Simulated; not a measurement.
# Fe4Sc12C16, r2SCAN: a self-consistent calculation at fixed positions

Program: an electronic-structure code (development build), plane waves with its own PAW datasets. The cell is a slab in vacuum. It was generated, and needn't be a real material.

## Input

Lengths are in Å, energies in eV and positions fractional. Keys for the starting density, mixing and convergence are left out.

```yaml
crystal:
  lattice:
    - [6.468972, 0.0, 0.0]
    - [1.402038, 4.023198, 0.0]
    - [0.0, 0.0, 29.15016616]
  atoms:
    - { symbol: Fe, position: [0.029721, 0.983857, 0.31050416], spin: 4.0 }
    - { symbol: Fe, position: [0.195313, 0.895925, 0.41256158], spin: 4.0 }
    - { symbol: Fe, position: [0.328796, 0.841661, 0.51856101], spin: 4.0 }
    - { symbol: Fe, position: [0.478615, 0.79725, 0.63079404], spin: 4.0 }
    - { symbol: Sc, position: [0.088819, 0.470385, 0.36351114] }
    - { symbol: Sc, position: [0.261808, 0.361185, 0.47207154] }
    - { symbol: Sc, position: [0.38977, 0.288628, 0.5806755] }
    - { symbol: Sc, position: [0.513058, 0.235126, 0.68569759] }
    - { symbol: Sc, position: [0.455669, 0.786422, 0.33887737] }
    - { symbol: Sc, position: [0.599494, 0.663298, 0.44989707] }
    - { symbol: Sc, position: [0.73625, 0.64706, 0.55587254] }
    - { symbol: Sc, position: [0.906361, 0.531377, 0.66523165] }
    - { symbol: Sc, position: [0.778354, 0.094579, 0.38051284] }
    - { symbol: Sc, position: [0.896054, 0.010618, 0.49252949] }
    - { symbol: Sc, position: [0.052447, 0.987428, 0.59864873] }
    - { symbol: Sc, position: [0.176332, 0.920825, 0.70840647] }
    - { symbol: C, position: [0.800518, 0.428166, 0.32278184] }
    - { symbol: C, position: [0.931742, 0.383329, 0.43109391] }
    - { symbol: C, position: [0.104742, 0.309653, 0.536063] }
    - { symbol: C, position: [0.241479, 0.226274, 0.64544462] }
    - { symbol: C, position: [0.818435, 0.75167, 0.32313327] }
    - { symbol: C, position: [0.959278, 0.673276, 0.42950737] }
    - { symbol: C, position: [0.087988, 0.622288, 0.5345331] }
    - { symbol: C, position: [0.224, 0.568204, 0.64763963] }
    - { symbol: C, position: [0.280197, 0.537054, 0.29159354] }
    - { symbol: C, position: [0.40854, 0.46682, 0.40295088] }
    - { symbol: C, position: [0.565008, 0.372384, 0.51020574] }
    - { symbol: C, position: [0.688215, 0.302197, 0.62380166] }
    - { symbol: C, position: [0.272757, 0.190714, 0.29681785] }
    - { symbol: C, position: [0.389991, 0.127225, 0.39470162] }
    - { symbol: C, position: [0.552608, 0.072339, 0.51219454] }
    - { symbol: C, position: [0.684046, 0.985715, 0.61834137] }
kpoints:
  mp_grid: { grid: [3, 5, 1], shift: [0.0, 0.5, 0.0] }
magnetization:
  spin_polarized: true
scf:
  occupations: { method: fermi_dirac, width: 0.0688 }
hamiltonian:
  pseudopotentials: { kind: paw }
  xc: r2scan
efield:
  axis: 3
  dipole_correction: true
  amplitude: -0.153
basis:
  ecutwfc: 500
```

## Result

- Free energy: -47657.7929 eV per cell, -1489.3060 eV per atom (its zero depends on the PAW datasets)
- Energy extrapolated to zero smearing: -47657.6977 eV per cell
- Valence electrons: 260
- k-points at the start of the run: 8
- Spin: collinear

Electrons near each atom are the smooth valence density's integral over a sphere (radii in Å: Fe 1.40, Sc 1.40, C 1.06). The spheres may overlap, only waves up to 11 Å⁻¹ are summed, and the values aren't ionic charges. The spin moments are the program's own, from other spheres that don't overlap.

| Atom | Electrons | Spin moment, μB |
|---|---|---|
| Fe 1 | 16.15 | 1.97 |
| Fe 2 | 16.60 | 1.50 |
| Fe 3 | 16.49 | 0.80 |
| Fe 4 | 16.79 | 0.45 |
| Sc 5 | 10.45 | -0.05 |
| Sc 6 | 10.33 | -0.03 |
| Sc 7 | 10.31 | 0.00 |
| Sc 8 | 9.98 | 0.06 |
| Sc 9 | 10.10 | 0.03 |
| Sc 10 | 10.13 | -0.02 |
| Sc 11 | 10.05 | -0.02 |
| Sc 12 | 9.90 | 0.01 |
| Sc 13 | 10.09 | -0.02 |
| Sc 14 | 10.14 | -0.02 |
| Sc 15 | 9.94 | 0.00 |
| Sc 16 | 9.57 | 0.17 |
| C 17 | 4.12 | -0.04 |
| C 18 | 4.43 | -0.01 |
| C 19 | 4.48 | 0.00 |
| C 20 | 4.41 | 0.01 |
| C 21 | 4.21 | -0.01 |
| C 22 | 4.52 | 0.00 |
| C 23 | 4.54 | 0.00 |
| C 24 | 4.29 | 0.00 |
| C 25 | 3.77 | -0.01 |
| C 26 | 4.18 | 0.02 |
| C 27 | 4.52 | -0.01 |
| C 28 | 4.33 | 0.00 |
| C 29 | 3.87 | 0.00 |
| C 30 | 4.18 | 0.01 |
| C 31 | 4.56 | 0.00 |
| C 32 | 4.51 | 0.00 |

Long-wave Fourier components of the smooth valence density, as its integral over the cell times exp(-iG·r), in electrons:

| h k l | d, Å | Re | Im |
|---|---|---|---|
| 0 0 1 | 29.150 | -186 | -3.70 |
| 0 0 2 | 14.575 | 38.3 | 2.77 |
| 0 0 3 | 9.717 | 49.7 | 1.95 |
| 0 0 4 | 7.287 | -33.7 | -3.89 |
| 1 0 0 | 6.109 | 0.50 | -34.1 |
| 1 0 1 | 5.979 | 2.48 | 0.21 |
| 1 0 -1 | 5.979 | 7.07 | 44.5 |
| 0 0 5 | 5.830 | -18.1 | -0.84 |
| 1 0 2 | 5.634 | -7.62 | 22.5 |
| 1 0 -2 | 5.634 | -16.8 | -27.8 |
| 1 0 3 | 5.172 | 3.44 | -11.2 |
| 1 0 -3 | 5.172 | 14.5 | 7.41 |
| 0 0 6 | 4.858 | 31.5 | 5.75 |
| 1 0 4 | 4.681 | 6.56 | -13.7 |

This state isn't known to be the ground state.
